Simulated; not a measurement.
# S8Tb4K2Cu2, a composed functional: a self-consistent calculation at fixed positions

Program: an electronic-structure code (development build), plane waves with its own PAW datasets. The cell is strained, with displaced atoms. It was generated, and needn't be a real material.

## Input

Lengths are in Å, energies in eV and positions fractional. Keys for the starting density, mixing and convergence are left out.

```yaml
crystal:
  lattice:
    - [3.968836, 0.008982, -0.005268]
    - [1.969224, -6.727721, -0.049549]
    - [0.018202, -0.095828, -13.604948]
  atoms:
    - { symbol: S, position: [0.431497, 0.133806, 0.752324] }
    - { symbol: S, position: [0.558344, 0.872551, 0.245706] }
    - { symbol: Tb, position: [0.381647, 0.247762, 0.942865] }
    - { symbol: Tb, position: [0.626681, 0.739501, 0.444979] }
    - { symbol: Tb, position: [0.61447, 0.734631, 0.048468] }
    - { symbol: Tb, position: [0.359375, 0.267157, 0.562529] }
    - { symbol: K, position: [0.091508, 0.79911, 0.751379] }
    - { symbol: K, position: [0.887618, 0.21375, 0.254405] }
    - { symbol: Cu, position: [0.841875, 0.312648, 0.752441] }
    - { symbol: Cu, position: [0.101442, 0.682711, 0.256418] }
    - { symbol: S, position: [0.279142, 0.491692, 0.374132] }
    - { symbol: S, position: [0.726074, 0.532807, 0.899009] }
    - { symbol: S, position: [0.749168, 0.551692, 0.618979] }
    - { symbol: S, position: [0.317227, 0.462729, 0.108394] }
    - { symbol: S, position: [0.975035, 0.00056, 0.9992] }
    - { symbol: S, position: [0.012801, 0.019731, 0.50838] }
kpoints:
  mp_grid: { grid: [5, 3, 2], shift: [0.5, 0.5, 0.0] }
magnetization:
  spin_polarized: false
scf:
  occupations: { method: cold, width: 0.0628 }
  lower_state_search: "off"
hamiltonian:
  pseudopotentials: { kind: paw }
  xc:
    exchange: { pbe: { weight: 1.0, kappa: 0.526, mu: 0.1056 } }
    correlation: pbe
basis:
  ecutwfc: 420
```

## Result

- Free energy: -62376.7504 eV per cell, -3898.5469 eV per atom (its zero depends on the PAW datasets)
- Energy extrapolated to zero smearing: -62376.7497 eV per cell
- Valence electrons: 180
- k-points at the start of the run: 16
- Spin: not polarised

Electrons near each atom are the smooth valence density's integral over a sphere (radii in Å: S 1.32, Tb 1.40, K 1.40, Cu 1.40). The spheres may overlap, only waves up to 11 Å⁻¹ are summed, and the values aren't ionic charges.

| Atom | Electrons |
|---|---|
| S 1 | 5.41 |
| S 2 | 5.36 |
| Tb 3 | 16.91 |
| Tb 4 | 16.85 |
| Tb 5 | 16.95 |
| Tb 6 | 16.86 |
| K 7 | 7.85 |
| K 8 | 7.86 |
| Cu 9 | 18.60 |
| Cu 10 | 18.88 |
| S 11 | 5.50 |
| S 12 | 5.38 |
| S 13 | 5.33 |
| S 14 | 5.31 |
| S 15 | 5.36 |
| S 16 | 5.32 |

Long-wave Fourier components of the smooth valence density, as its integral over the cell times exp(-iG·r), in electrons:

| h k l | d, Å | Re | Im |
|---|---|---|---|
| 0 0 1 | 13.604 | 0.94 | 1.71 |
| 0 0 2 | 6.802 | 3.06 | 2.06 |
| 0 1 0 | 6.732 | -17.2 | 0.05 |
| 0 1 1 | 6.067 | 45.8 | 0.76 |
| 0 1 -1 | 6.000 | -43.8 | -3.09 |
| 0 1 2 | 4.819 | 4.82 | 2.26 |
| 0 1 -2 | 4.752 | 9.27 | 1.86 |
| 0 0 3 | 4.535 | 6.46 | 3.49 |
| 1 0 0 | 3.812 | -9.27 | 3.90 |
| 1 1 0 | 3.802 | -13.4 | 0.85 |
| 0 1 3 | 3.786 | 19.1 | 3.11 |
| 0 1 -3 | 3.737 | -23.6 | 2.83 |
| 1 0 -1 | 3.671 | 4.72 | 4.72 |
| 1 0 1 | 3.669 | -12.6 | -0.77 |

This state isn't known to be the ground state.
